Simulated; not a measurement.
# LuMn6Ge6, a composed functional: a self-consistent calculation at fixed positions

Program: an electronic-structure code (development build), plane waves with its own PAW datasets. The cell matches entry 1006094 of the Crystallography Open Database, at 1.020 times its volume per atom.

## Input

Lengths are in Å, energies in eV and positions fractional. Keys for the starting density, mixing and convergence are left out.

```yaml
crystal:
  lattice:
    - [5.23287918, 0.0, 0.0]
    - [-2.61643959, 4.53181045, 0.0]
    - [0.0, 0.0, 8.16891964]
  atoms:
    - { symbol: Lu, position: [0.0, 0.0, 0.0] }
    - { symbol: Mn, position: [0.5, 0.0, 0.2486] }
    - { symbol: Mn, position: [0.5, 0.5, 0.2486] }
    - { symbol: Mn, position: [0.0, 0.5, 0.2486] }
    - { symbol: Mn, position: [0.0, 0.5, 0.7514] }
    - { symbol: Mn, position: [0.5, 0.5, 0.7514] }
    - { symbol: Mn, position: [0.5, 0.0, 0.7514] }
    - { symbol: Ge, position: [0.3333, 0.6667, 0.5] }
    - { symbol: Ge, position: [0.6666, 0.3333, 0.5] }
    - { symbol: Ge, position: [0.3333, 0.6667, 0.0] }
    - { symbol: Ge, position: [0.6666, 0.3333, 0.0] }
    - { symbol: Ge, position: [0.0, 0.0, 0.3404] }
    - { symbol: Ge, position: [0.0, 0.0, 0.6596] }
kpoints:
  mp_grid: { grid: [4, 4, 3], shift: [0.0, 0.0, 0.5] }
magnetization:
  spin_polarized: false
scf:
  occupations: { method: fermi_dirac }
  lower_state_search: "off"
hamiltonian:
  pseudopotentials: { kind: paw }
  xc: { exchange: { slater: 0.76, rpbe: 0.24 }, correlation: lyp }
basis:
  ecutwfc: 420
```

## Result

- Free energy: -62754.9440 eV per cell, -4827.3034 eV per atom (its zero depends on the PAW datasets)
- Energy extrapolated to zero smearing: -62754.5726 eV per cell
- Valence electrons: 199
- k-points at the start of the run: 14
- Spin: not polarised

Electrons near each atom are the smooth valence density's integral over a sphere (radii in Å: Lu 1.40, Mn 1.40, Ge 1.40). The spheres may overlap, only waves up to 11 Å⁻¹ are summed, and the values aren't ionic charges.

| Atom | Electrons |
|---|---|
| Lu 1 | 22.93 |
| Mn 2 | 14.77 |
| Mn 3 | 14.77 |
| Mn 4 | 14.77 |
| Mn 5 | 14.77 |
| Mn 6 | 14.77 |
| Mn 7 | 14.77 |
| Ge 8 | 13.07 |
| Ge 9 | 13.07 |
| Ge 10 | 13.25 |
| Ge 11 | 13.25 |
| Ge 12 | 12.98 |
| Ge 13 | 12.98 |

Long-wave Fourier components of the smooth valence density, as its integral over the cell times exp(-iG·r), in electrons:

| h k l | d, Å | Re | Im |
|---|---|---|---|
| 0 0 1 | 8.169 | 10.1 | 0.00 |
| 0 1 0 | 4.532 | -4.52 | 0.00 |
| 1 0 0 | 4.532 | -4.53 | -0.01 |
| 1 -1 0 | 4.532 | -4.53 | -0.01 |
| 0 0 2 | 4.085 | -17.7 | 0.00 |
| 0 1 1 | 3.963 | 7.55 | 0.00 |
| 0 1 -1 | 3.963 | 7.55 | 0.00 |
| 1 0 1 | 3.963 | 7.55 | 0.00 |
| 1 0 -1 | 3.963 | 7.55 | 0.00 |
| 1 -1 1 | 3.963 | 7.55 | 0.00 |
| 1 -1 -1 | 3.963 | 7.55 | 0.00 |
| 0 1 2 | 3.034 | 10.6 | 0.00 |
| 0 1 -2 | 3.034 | 10.6 | 0.00 |
| 1 0 2 | 3.034 | 10.6 | -0.01 |

This state isn't known to be the ground state.
